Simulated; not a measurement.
# Sn10F30, r2SCAN: a self-consistent calculation at fixed positions

Program: an electronic-structure code (development build), plane waves with its own PAW datasets. The cell is a slab in vacuum. It was generated, and needn't be a real material.

## Input

Lengths are in Å, energies in eV and positions fractional. Keys for the starting density, mixing and convergence are left out.

```yaml
crystal:
  lattice:
    - [5.892597, 0.0, 0.0]
    - [2.976515, 5.078981, 0.0]
    - [0.0, 0.0, 39.76731041]
  atoms:
    - { symbol: Sn, position: [0.210584, 0.198556, 0.27511718] }
    - { symbol: Sn, position: [0.529108, 0.541959, 0.39511441] }
    - { symbol: Sn, position: [0.884725, 0.857525, 0.51424169] }
    - { symbol: Sn, position: [0.226386, 0.180841, 0.63346143] }
    - { symbol: Sn, position: [0.56589, 0.500388, 0.75392459] }
    - { symbol: Sn, position: [0.542306, 0.544604, 0.2137434] }
    - { symbol: Sn, position: [0.876796, 0.871053, 0.33519761] }
    - { symbol: Sn, position: [0.209511, 0.196539, 0.45541764] }
    - { symbol: Sn, position: [0.557996, 0.503786, 0.574189] }
    - { symbol: Sn, position: [0.892368, 0.845557, 0.69381365] }
    - { symbol: F, position: [0.021939, 0.56983, 0.30823038] }
    - { symbol: F, position: [0.374739, 0.886579, 0.42543289] }
    - { symbol: F, position: [0.704112, 0.221144, 0.5470304] }
    - { symbol: F, position: [0.03652, 0.539853, 0.66660051] }
    - { symbol: F, position: [0.380139, 0.872832, 0.78594875] }
    - { symbol: F, position: [0.584974, 0.013671, 0.30715428] }
    - { symbol: F, position: [0.916401, 0.354364, 0.42797615] }
    - { symbol: F, position: [0.256418, 0.675466, 0.54700082] }
    - { symbol: F, position: [0.584957, 0.997214, 0.66739002] }
    - { symbol: F, position: [0.933159, 0.314833, 0.7862566] }
    - { symbol: F, position: [0.390874, 0.835635, 0.24031772] }
    - { symbol: F, position: [0.736468, 0.1643, 0.3616046] }
    - { symbol: F, position: [0.06831, 0.480736, 0.48137995] }
    - { symbol: F, position: [0.413254, 0.798998, 0.60041016] }
    - { symbol: F, position: [0.759753, 0.136802, 0.71894393] }
    - { symbol: F, position: [0.836544, 0.395733, 0.24069398] }
    - { symbol: F, position: [0.184193, 0.708855, 0.3608835] }
    - { symbol: F, position: [0.5201, 0.038409, 0.47937659] }
    - { symbol: F, position: [0.856536, 0.377587, 0.60144559] }
    - { symbol: F, position: [0.189934, 0.687905, 0.72125976] }
    - { symbol: F, position: [0.386177, 0.395796, 0.24140676] }
    - { symbol: F, position: [0.739046, 0.711223, 0.36256329] }
    - { symbol: F, position: [0.067682, 0.033137, 0.48301814] }
    - { symbol: F, position: [0.400736, 0.365076, 0.60015963] }
    - { symbol: F, position: [0.735834, 0.698811, 0.72092048] }
    - { symbol: F, position: [0.019028, 0.015871, 0.30754627] }
    - { symbol: F, position: [0.360801, 0.340567, 0.42668372] }
    - { symbol: F, position: [0.695247, 0.670893, 0.54708864] }
    - { symbol: F, position: [0.036329, 0.997338, 0.66465632] }
    - { symbol: F, position: [0.380504, 0.319247, 0.78610222] }
kpoints:
  mp_grid: { grid: [4, 4, 1], shift: [0.0, 0.0, 0.0] }
magnetization:
  spin_polarized: false
scf:
  occupations: { method: fermi_dirac, width: 0.0865 }
  lower_state_search: "off"
hamiltonian:
  pseudopotentials: { kind: paw }
  xc: r2scan
efield:
  axis: 3
  dipole_correction: true
basis:
  ecutwfc: 500
```

## Result

- Free energy: -84682.0115 eV per cell, -2117.0503 eV per atom (its zero depends on the PAW datasets)
- Energy extrapolated to zero smearing: -84681.9968 eV per cell
- Valence electrons: 350
- k-points at the start of the run: 10
- Spin: not polarised

Electrons near each atom are the smooth valence density's integral over a sphere (radii in Å: Sn 1.40, F 0.96). The spheres may overlap, only waves up to 11 Å⁻¹ are summed, and the values aren't ionic charges.

| Atom | Electrons |
|---|---|
| Sn 1 | 11.96 |
| Sn 2 | 12.05 |
| Sn 3 | 12.00 |
| Sn 4 | 12.01 |
| Sn 5 | 11.66 |
| Sn 6 | 13.13 |
| Sn 7 | 14.10 |
| Sn 8 | 13.93 |
| Sn 9 | 14.17 |
| Sn 10 | 13.88 |
| F 11 | 6.83 |
| F 12 | 6.81 |
| F 13 | 6.88 |
| F 14 | 6.82 |
| F 15 | 6.53 |
| F 16 | 6.84 |
| F 17 | 6.83 |
| F 18 | 6.83 |
| F 19 | 6.82 |
| F 20 | 6.53 |
| F 21 | 6.85 |
| F 22 | 6.85 |
| F 23 | 6.89 |
| F 24 | 6.85 |
| F 25 | 6.86 |
| F 26 | 6.83 |
| F 27 | 6.84 |
| F 28 | 6.84 |
| F 29 | 6.83 |
| F 30 | 6.81 |
| F 31 | 6.80 |
| F 32 | 6.82 |
| F 33 | 6.82 |
| F 34 | 6.85 |
| F 35 | 6.80 |
| F 36 | 6.85 |
| F 37 | 6.82 |
| F 38 | 6.82 |
| F 39 | 6.81 |
| F 40 | 6.53 |

Long-wave Fourier components of the smooth valence density, as its integral over the cell times exp(-iG·r), in electrons:

| h k l | d, Å | Re | Im |
|---|---|---|---|
| 0 0 1 | 39.767 | -177 | 2.47 |
| 0 0 2 | 19.884 | -52.7 | 1.14 |
| 0 0 3 | 13.256 | 35.0 | -1.46 |
| 0 0 4 | 9.942 | 40.4 | -2.14 |
| 0 0 5 | 7.954 | 1.09 | 0.88 |
| 0 0 6 | 6.628 | -23.8 | 0.38 |
| 0 0 7 | 5.681 | -11.3 | -1.64 |
| 1 1 0 | 5.110 | 9.70 | -7.14 |
| 1 0 0 | 5.084 | -10.8 | 2.52 |
| 0 1 0 | 5.079 | -13.1 | 0.97 |
| 1 1 1 | 5.069 | -2.53 | -0.20 |
| 1 1 -1 | 5.069 | 9.87 | -9.33 |
| 1 0 1 | 5.043 | -14.7 | 0.81 |
| 1 0 -1 | 5.043 | 2.55 | -2.11 |

This state isn't known to be the ground state.
